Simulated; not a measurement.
# K2CuO2Cl2, a composed functional: a self-consistent calculation at fixed positions

Program: an electronic-structure code (development build), plane waves with its own PAW datasets. The cell is a known structure type with other elements put in, at an estimated volume. It was generated, and needn't be a real material.

## Input

Lengths are in Å, energies in eV and positions fractional. Keys for the starting density, mixing and convergence are left out.

```yaml
crystal:
  lattice:
    - [0.0, 4.13175, 0.0]
    - [4.13175, 0.0, 0.0]
    - [2.065875, 2.065875, -8.11694]
  atoms:
    - { symbol: K, position: [0.3922, 0.3922, 0.2156] }
    - { symbol: K, position: [0.6078, 0.6078, 0.7844] }
    - { symbol: Cu, position: [0.0, 0.0, 0.0] }
    - { symbol: O, position: [0.5, 0.0, 0.0] }
    - { symbol: O, position: [0.0, 0.5, 0.0] }
    - { symbol: Cl, position: [0.1832, 0.1832, 0.6336] }
    - { symbol: Cl, position: [0.8168, 0.8168, 0.3664] }
kpoints:
  mp_grid: { grid: [3, 3, 1], shift: [0, 0, 0] }
magnetization:
  spin_polarized: false
scf:
  occupations: { method: cold, width: 0.0882 }
hamiltonian:
  pseudopotentials: { kind: paw }
  xc:
    exchange: pbe
    correlation: pbe
    exx: { coeff: 0.486, omega: 0.125 }
basis:
  ecutwfc: 420
```

## Result

The hybrid ran on the mesh above. Its free energy and density were then corrected to a 5×5×3 mesh, by adding the change that a PBE run showed between the two meshes.

- Free energy: -12995.5466 eV per cell, -1856.5067 eV per atom (its zero depends on the PAW datasets)
- Valence electrons: 63
- k-points at the start of the run: 4
- Spin: not polarised

Electrons near each atom are the smooth valence density's integral over a sphere (radii in Å: K 1.40, Cu 1.40, O 0.95, Cl 1.28). The spheres may overlap, only waves up to 11 Å⁻¹ are summed, and the values aren't ionic charges.

| Atom | Electrons |
|---|---|
| K 1 | 7.88 |
| K 2 | 7.88 |
| Cu 3 | 18.27 |
| O 4 | 5.49 |
| O 5 | 5.49 |
| Cl 6 | 6.12 |
| Cl 7 | 6.12 |

Long-wave Fourier components of the smooth valence density, as its integral over the cell times exp(-iG·r), in electrons:

| h k l | d, Å | Re | Im |
|---|---|---|---|
| 0 0 1 | 8.117 | 24.5 | 0.00 |
| 0 0 2 | 4.059 | 13.8 | 0.00 |
| 0 1 0 | 4.004 | 10.0 | 0.00 |
| 0 1 1 | 4.004 | 10.0 | 0.00 |
| 1 0 0 | 4.004 | 10.0 | 0.00 |
| 1 0 1 | 4.004 | 10.0 | 0.00 |
| 0 1 2 | 3.284 | 12.2 | 0.00 |
| 0 1 -1 | 3.284 | 12.1 | 0.00 |
| 1 0 2 | 3.284 | 12.2 | 0.00 |
| 1 0 -1 | 3.284 | 12.1 | 0.00 |
| 1 1 1 | 2.922 | 22.0 | 0.00 |
| 1 -1 0 | 2.922 | 21.9 | 0.00 |
| 1 1 0 | 2.749 | 3.34 | 0.00 |
| 1 1 2 | 2.749 | 3.44 | 0.00 |

A later search on this cell and these settings reached a state 60 meV per atom lower, so the state above isn't the ground state.
